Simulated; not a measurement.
# Mo2Se2, a composed functional: a self-consistent calculation at fixed positions

Program: an electronic-structure code (development build), plane waves with its own PAW datasets. The cell is a known structure type with other elements put in, at an estimated volume. It was generated, and needn't be a real material.

## Input

Lengths are in Å, energies in eV and positions fractional. Keys for the starting density, mixing and convergence are left out.

```yaml
crystal:
  lattice:
    - [1.911742, 3.311233, 0.0]
    - [-1.911742, 3.311233, 0.0]
    - [0.0, 0.0, 5.941824]
  atoms:
    - { symbol: Mo, position: [0.0, 0.0, 0.0] }
    - { symbol: Mo, position: [0.0, 0.0, 0.5] }
    - { symbol: Se, position: [0.33333, 0.33334, 0.25] }
    - { symbol: Se, position: [0.66666, 0.66667, 0.75] }
kpoints:
  mp_grid: { grid: [5, 5, 3], shift: [0.0, 0.0, 0.5] }
magnetization:
  spin_polarized: false
scf:
  occupations: { method: fermi_dirac, width: 0.0105 }
  lower_state_search: "off"
hamiltonian:
  pseudopotentials: { kind: paw }
  xc: { exchange: { pbe: 0.41, b88: 0.59 }, correlation: pbe }
basis:
  ecutwfc: 420
```

## Result

- Free energy: -20880.6348 eV per cell, -5220.1587 eV per atom (its zero depends on the PAW datasets)
- Energy extrapolated to zero smearing: -20880.6317 eV per cell
- Valence electrons: 60
- k-points at the start of the run: 10
- Spin: not polarised

Electrons near each atom are the smooth valence density's integral over a sphere (radii in Å: Mo 1.40, Se 1.40). The spheres may overlap, only waves up to 11 Å⁻¹ are summed, and the values aren't ionic charges.

| Atom | Electrons |
|---|---|
| Mo 1 | 12.60 |
| Mo 2 | 12.60 |
| Se 3 | 15.29 |
| Se 4 | 15.29 |

Long-wave Fourier components of the smooth valence density, as its integral over the cell times exp(-iG·r), in electrons:

| h k l | d, Å | Re | Im |
|---|---|---|---|
| 0 1 0 | 3.311 | 5.45 | 0.00 |
| 1 0 0 | 3.311 | 5.45 | 0.00 |
| 1 1 0 | 3.311 | 5.45 | 0.00 |
| 0 0 2 | 2.971 | -6.33 | 0.00 |
| 0 1 1 | 2.892 | -18.3 | 0.00 |
| 0 1 -1 | 2.892 | 18.3 | 0.00 |
| 1 0 1 | 2.892 | -18.3 | 0.00 |
| 1 0 -1 | 2.892 | 18.3 | 0.00 |
| 1 1 1 | 2.892 | 18.3 | 0.00 |
| 1 1 -1 | 2.892 | -18.3 | 0.00 |
| 0 1 2 | 2.211 | 18.9 | 0.00 |
| 0 1 -2 | 2.211 | 18.9 | 0.00 |
| 1 0 2 | 2.211 | 18.9 | 0.00 |
| 1 0 -2 | 2.211 | 18.9 | 0.00 |

This state isn't known to be the ground state.
